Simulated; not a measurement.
# Si2Au2Yb2, PBE: a self-consistent calculation at fixed positions

Program: an electronic-structure code (development build), plane waves with its own PAW datasets. The cell matches entry 8103429 of the Crystallography Open Database, at 1.005 times its volume per atom.

## Input

Lengths are in Å, energies in eV and positions fractional. Keys for the starting density, mixing and convergence are left out.

```yaml
crystal:
  lattice:
    - [-2.20230805, 3.51758232, 3.79255778]
    - [2.20230805, -3.51758232, 3.79255778]
    - [2.20230805, 3.51758232, -3.79255778]
  atoms:
    - { symbol: Si, position: [0.656, 0.341, 0.315] }
    - { symbol: Si, position: [0.026, 0.341, 0.685] }
    - { symbol: Au, position: [0.2275, 0.0057, 0.2218] }
    - { symbol: Au, position: [0.7839, 0.0057, 0.7782] }
    - { symbol: Yb, position: [0.6371, 0.6371, 0.0], spin: 1.0 }
    - { symbol: Yb, position: [0.2077, 0.7077, 0.5], spin: 1.0 }
kpoints:
  mp_grid: { grid: [4, 5, 5], shift: [0.0, 0.0, 0.0] }
magnetization:
  spin_polarized: true
scf:
  occupations: { method: tetrahedron }
hamiltonian:
  pseudopotentials: { kind: paw }
  xc: pbe
basis:
  ecutwfc: 420
```

## Result

- Free energy: -55164.6532 eV per cell, -9194.1089 eV per atom (its zero depends on the PAW datasets)
- Valence electrons: 94
- k-points at the start of the run: 51
- Spin: collinear, with every site's spin moment under 0.01 μB

Electrons near each atom are the smooth valence density's integral over a sphere (radii in Å: Si 1.40, Au 1.40, Yb 1.40). The spheres may overlap, only waves up to 11 Å⁻¹ are summed, and the values aren't ionic charges.

| Atom | Electrons |
|---|---|
| Si 1 | 3.44 |
| Si 2 | 3.44 |
| Au 3 | 18.03 |
| Au 4 | 18.03 |
| Yb 5 | 22.12 |
| Yb 6 | 22.10 |

Long-wave Fourier components of the smooth valence density, as its integral over the cell times exp(-iG·r), in electrons:

| h k l | d, Å | Re | Im |
|---|---|---|---|
| 0 1 -1 | 5.158 | -1.26 | -2.65 |
| 1 0 0 | 5.158 | -1.26 | -2.65 |
| 1 0 -1 | 3.809 | 8.92 | 27.9 |
| 0 1 0 | 3.809 | 8.92 | 27.9 |
| 1 1 -1 | 3.793 | 7.44 | -26.4 |
| 1 -1 0 | 3.733 | 3.40 | 0.00 |
| 0 0 1 | 3.733 | 3.40 | 0.00 |
| 1 -1 1 | 3.518 | 8.79 | 0.00 |
| 0 2 -1 | 2.660 | 14.7 | -8.10 |
| 1 1 -2 | 2.660 | 14.7 | -8.10 |
| 2 0 -1 | 2.660 | 14.7 | -8.10 |
| 1 1 0 | 2.660 | 14.7 | -8.10 |
| 0 1 -2 | 2.584 | -32.0 | 27.1 |
| 1 0 1 | 2.584 | -32.0 | 27.1 |

This state isn't known to be the ground state.
